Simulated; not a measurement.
# Cu4S2O10, a composed functional: a self-consistent calculation at fixed positions

Program: an electronic-structure code (development build), plane waves with its own PAW datasets. The cell is a slab in vacuum. It was generated, and needn't be a real material.

## Input

Lengths are in Å, energies in eV and positions fractional. Keys for the starting density, mixing and convergence are left out.

```yaml
crystal:
  lattice:
    - [5.46978, 0.0, 0.0]
    - [1.28747, 6.936082, 0.0]
    - [0.0, 0.0, 16.866233]
  atoms:
    - { symbol: Cu, position: [0.39241, 0.72662, 0.234873], spin: 1.0 }
    - { symbol: Cu, position: [0.663931, 0.881669, 0.098072], spin: 1.0 }
    - { symbol: Cu, position: [0.170915, 0.713779, 0.057055], spin: 1.0 }
    - { symbol: Cu, position: [0.15966, 0.055778, 0.13537], spin: 1.0 }
    - { symbol: S, position: [0.895722, 0.483203, 0.1728], spin: 0.0 }
    - { symbol: S, position: [0.429917, 0.298664, 0.019506], spin: 0.0 }
    - { symbol: O, position: [0.084604, 0.510819, 0.225993], spin: 0.0 }
    - { symbol: O, position: [0.696011, 0.944757, 0.238281], spin: 0.0 }
    - { symbol: O, position: [0.384334, 0.481847, 0.051695], spin: 0.0 }
    - { symbol: O, position: [0.951467, 0.292317, 0.143145], spin: 0.0 }
    - { symbol: O, position: [0.373991, 0.825176, 0.13179], spin: 0.0 }
    - { symbol: O, position: [0.962866, 0.948469, 0.062466], spin: 0.0 }
    - { symbol: O, position: [0.660742, 0.49693, 0.214611], spin: 0.0 }
    - { symbol: O, position: [0.456969, 0.153303, 0.083594], spin: 0.0 }
    - { symbol: O, position: [0.114145, 0.96006, 0.24925], spin: 0.0 }
    - { symbol: O, position: [0.868582, 0.624332, 0.111973], spin: 0.0 }
kpoints:
  mp_grid: { grid: [4, 3, 1], shift: [0.5, 0.5, 0.0] }
magnetization:
  spin_polarized: true
scf:
  occupations: { method: gaussian, width: 0.0136 }
hamiltonian:
  pseudopotentials: { kind: paw }
  xc: { exchange: rpw86, correlation: pbe }
basis:
  ecutwfc: 420
```

## Result

- Free energy: -34157.9697 eV per cell, -2134.8731 eV per atom (its zero depends on the PAW datasets)
- Energy extrapolated to zero smearing: -34157.9697 eV per cell
- Valence electrons: 148
- k-points at the start of the run: 6
- Spin: collinear
- Total spin moment of the cell: about 6.0 μB

Electrons near each atom are the smooth valence density's integral over a sphere (radii in Å: Cu 1.40, S 1.32, O 0.95). The spheres may overlap, only waves up to 11 Å⁻¹ are summed, and the values aren't ionic charges. The spin moments are the program's own, from other spheres that don't overlap.

| Atom | Electrons | Spin moment, μB |
|---|---|---|
| Cu 1 | 18.54 | 0.60 |
| Cu 2 | 19.23 | 0.52 |
| Cu 3 | 19.29 | 0.25 |
| Cu 4 | 19.45 | 0.65 |
| S 5 | 11.33 | 0.00 |
| S 6 | 7.96 | 0.01 |
| O 7 | 6.02 | 0.02 |
| O 8 | 5.17 | 1.39 |
| O 9 | 6.07 | 0.03 |
| O 10 | 6.10 | 0.04 |
| O 11 | 5.79 | 0.38 |
| O 12 | 5.66 | 0.36 |
| O 13 | 5.98 | 0.05 |
| O 14 | 5.92 | 0.04 |
| O 15 | 5.33 | 1.02 |
| O 16 | 6.11 | 0.04 |

Long-wave Fourier components of the smooth valence density, as its integral over the cell times exp(-iG·r), in electrons:

| h k l | d, Å | Re | Im |
|---|---|---|---|
| 0 0 1 | 16.866 | 86.6 | -99.9 |
| 0 0 2 | 8.433 | -10.1 | -90.9 |
| 0 1 0 | 6.936 | 16.5 | 39.3 |
| 0 1 1 | 6.415 | 40.9 | 7.81 |
| 0 1 -1 | 6.415 | -15.9 | 30.3 |
| 0 0 3 | 5.622 | -30.0 | -31.4 |
| 1 0 0 | 5.378 | 0.14 | -23.3 |
| 0 1 2 | 5.357 | 22.0 | -24.7 |
| 0 1 -2 | 5.357 | -15.7 | 11.4 |
| 1 0 1 | 5.124 | -10.2 | -14.1 |
| 1 0 -1 | 5.124 | 16.1 | -14.3 |
| 1 1 0 | 4.684 | 9.46 | -10.7 |
| 1 0 2 | 4.534 | -6.21 | -8.77 |
| 1 0 -2 | 4.534 | 12.7 | 4.54 |

This state isn't known to be the ground state.
